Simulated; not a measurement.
# Ag4Hg2S4, r2SCAN: a self-consistent calculation at fixed positions

Program: an electronic-structure code (development build), plane waves with its own PAW datasets. The cell is a slab in vacuum. It was generated, and needn't be a real material.

## Input

Lengths are in Å, energies in eV and positions fractional. Keys for the starting density, mixing and convergence are left out.

```yaml
crystal:
  lattice:
    - [6.601519, 0.0, 0.0]
    - [-1.187114, 3.868526, 0.0]
    - [0.0, 0.0, 17.689471]
  atoms:
    - { symbol: Ag, position: [0.408951, 0.665519, 0.325676] }
    - { symbol: Ag, position: [0.104805, 0.379854, 0.097123] }
    - { symbol: Ag, position: [0.598496, 0.35812, 0.187361] }
    - { symbol: Ag, position: [0.891906, 0.608291, 0.417642] }
    - { symbol: Hg, position: [0.99027, 0.005439, 0.258742] }
    - { symbol: Hg, position: [0.503616, 0.010863, 0.033222] }
    - { symbol: S, position: [0.230182, 0.214722, 0.423571] }
    - { symbol: S, position: [0.270058, 0.794694, 0.194737] }
    - { symbol: S, position: [0.749801, 0.76025, 0.087976] }
    - { symbol: S, position: [0.733029, 0.242228, 0.315945] }
kpoints:
  mp_grid: { grid: [3, 5, 1], shift: [0.0, 0.0, 0.0] }
magnetization:
  spin_polarized: false
scf:
  occupations: { method: fermi_dirac, width: 0.118 }
  lower_state_search: "off"
hamiltonian:
  pseudopotentials: { kind: paw }
  xc: r2scan
basis:
  ecutwfc: 500
```

## Result

- Free energy: -61692.2710 eV per cell, -6169.2271 eV per atom (its zero depends on the PAW datasets)
- Energy extrapolated to zero smearing: -61692.1462 eV per cell
- Valence electrons: 140
- k-points at the start of the run: 8
- Spin: not polarised

Electrons near each atom are the smooth valence density's integral over a sphere (radii in Å: Ag 1.40, Hg 1.40, S 1.32). The spheres may overlap, only waves up to 11 Å⁻¹ are summed, and the values aren't ionic charges.

| Atom | Electrons |
|---|---|
| Ag 1 | 17.93 |
| Ag 2 | 17.88 |
| Ag 3 | 18.05 |
| Ag 4 | 17.90 |
| Hg 5 | 18.56 |
| Hg 6 | 18.54 |
| S 7 | 5.04 |
| S 8 | 5.31 |
| S 9 | 5.30 |
| S 10 | 5.38 |

Long-wave Fourier components of the smooth valence density, as its integral over the cell times exp(-iG·r), in electrons:

| h k l | d, Å | Re | Im |
|---|---|---|---|
| 0 0 1 | 17.689 | 15.2 | -94.4 |
| 0 0 2 | 8.845 | -11.6 | -4.97 |
| 1 0 0 | 6.311 | -2.11 | 2.32 |
| 1 0 1 | 5.944 | -16.2 | -6.16 |
| 1 0 -1 | 5.944 | -19.4 | -2.55 |
| 0 0 3 | 5.896 | 12.8 | -23.1 |
| 1 0 2 | 5.137 | -5.28 | 5.53 |
| 1 0 -2 | 5.137 | 0.00 | -6.82 |
| 0 0 4 | 4.422 | -1.91 | -10.2 |
| 1 0 3 | 4.309 | -16.2 | -12.9 |
| 1 0 -3 | 4.309 | -13.0 | 0.40 |
| 0 1 0 | 3.869 | -6.83 | -1.16 |
| 1 -1 0 | 3.838 | -5.06 | 0.01 |
| 0 1 1 | 3.779 | 13.2 | -10.8 |

This state isn't known to be the ground state.
